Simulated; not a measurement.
# O6Co2Sr4Cl2, PBE: a self-consistent calculation at fixed positions

Program: an electronic-structure code (development build), plane waves with its own PAW datasets. The cell is strained, with displaced atoms. It was generated, and needn't be a real material.

## Input

Lengths are in Å, energies in eV and positions fractional. Keys for the starting density, mixing and convergence are left out.

```yaml
crystal:
  lattice:
    - [3.746238, -0.089108, 0.006545]
    - [-0.089108, 3.71882, 0.021902]
    - [0.023999, 0.080303, 14.22108]
  atoms:
    - { symbol: O, position: [0.216192, 0.290471, 0.077595] }
    - { symbol: O, position: [0.732539, 0.749919, 0.913729] }
    - { symbol: Co, position: [0.218543, 0.252632, 0.216809] }
    - { symbol: Co, position: [0.728218, 0.708515, 0.794624] }
    - { symbol: Sr, position: [0.744449, 0.717761, 0.342621] }
    - { symbol: Sr, position: [0.290673, 0.268169, 0.650353] }
    - { symbol: Sr, position: [0.714294, 0.843543, 0.104998] }
    - { symbol: Sr, position: [0.294939, 0.237791, 0.889242] }
    - { symbol: Cl, position: [0.23435, 0.242837, 0.42104] }
    - { symbol: Cl, position: [0.733281, 0.719402, 0.561938] }
    - { symbol: O, position: [0.234666, 0.802053, 0.228961] }
    - { symbol: O, position: [0.763893, 0.237755, 0.225911] }
    - { symbol: O, position: [0.798911, 0.273375, 0.789773] }
    - { symbol: O, position: [0.250515, 0.692151, 0.772964] }
kpoints:
  mp_grid: { grid: [5, 5, 2], shift: [0.0, 0.0, 0.0] }
magnetization:
  spin_polarized: false
scf:
  occupations: { method: fermi_dirac }
  lower_state_search: "off"
hamiltonian:
  pseudopotentials: { kind: paw }
  xc: pbe
basis:
  ecutwfc: 420
```

## Result

- Free energy: -30003.0947 eV per cell, -2143.0782 eV per atom (its zero depends on the PAW datasets)
- Energy extrapolated to zero smearing: -30003.0109 eV per cell
- Valence electrons: 124
- k-points at the start of the run: 26
- Spin: not polarised

Electrons near each atom are the smooth valence density's integral over a sphere (radii in Å: O 0.95, Co 1.39, Sr 1.40, Cl 1.28). The spheres may overlap, only waves up to 11 Å⁻¹ are summed, and the values aren't ionic charges.

| Atom | Electrons |
|---|---|
| O 1 | 5.59 |
| O 2 | 5.72 |
| Co 3 | 18.26 |
| Co 4 | 18.72 |
| Sr 5 | 8.25 |
| Sr 6 | 8.17 |
| Sr 7 | 8.21 |
| Sr 8 | 8.33 |
| Cl 9 | 6.33 |
| Cl 10 | 6.32 |
| O 11 | 5.82 |
| O 12 | 5.82 |
| O 13 | 5.84 |
| O 14 | 5.76 |

Long-wave Fourier components of the smooth valence density, as its integral over the cell times exp(-iG·r), in electrons:

| h k l | d, Å | Re | Im |
|---|---|---|---|
| 0 0 1 | 14.220 | 14.3 | -0.79 |
| 0 0 2 | 7.110 | -38.2 | 4.27 |
| 0 0 3 | 4.740 | -25.1 | 3.24 |
| 1 0 0 | 3.743 | -0.94 | 0.23 |
| 0 1 0 | 3.716 | -4.37 | -1.95 |
| 1 0 1 | 3.623 | -18.2 | -4.75 |
| 1 0 -1 | 3.616 | 17.7 | 7.78 |
| 0 1 1 | 3.605 | -16.5 | -8.96 |
| 0 1 -1 | 3.585 | 20.7 | 8.16 |
| 0 0 4 | 3.555 | 5.18 | -6.10 |
| 1 0 2 | 3.317 | -17.0 | 0.07 |
| 0 1 2 | 3.309 | -9.71 | -2.88 |
| 1 0 -2 | 3.307 | 11.6 | 2.97 |
| 0 1 -2 | 3.277 | 17.0 | 5.41 |

This state isn't known to be the ground state.
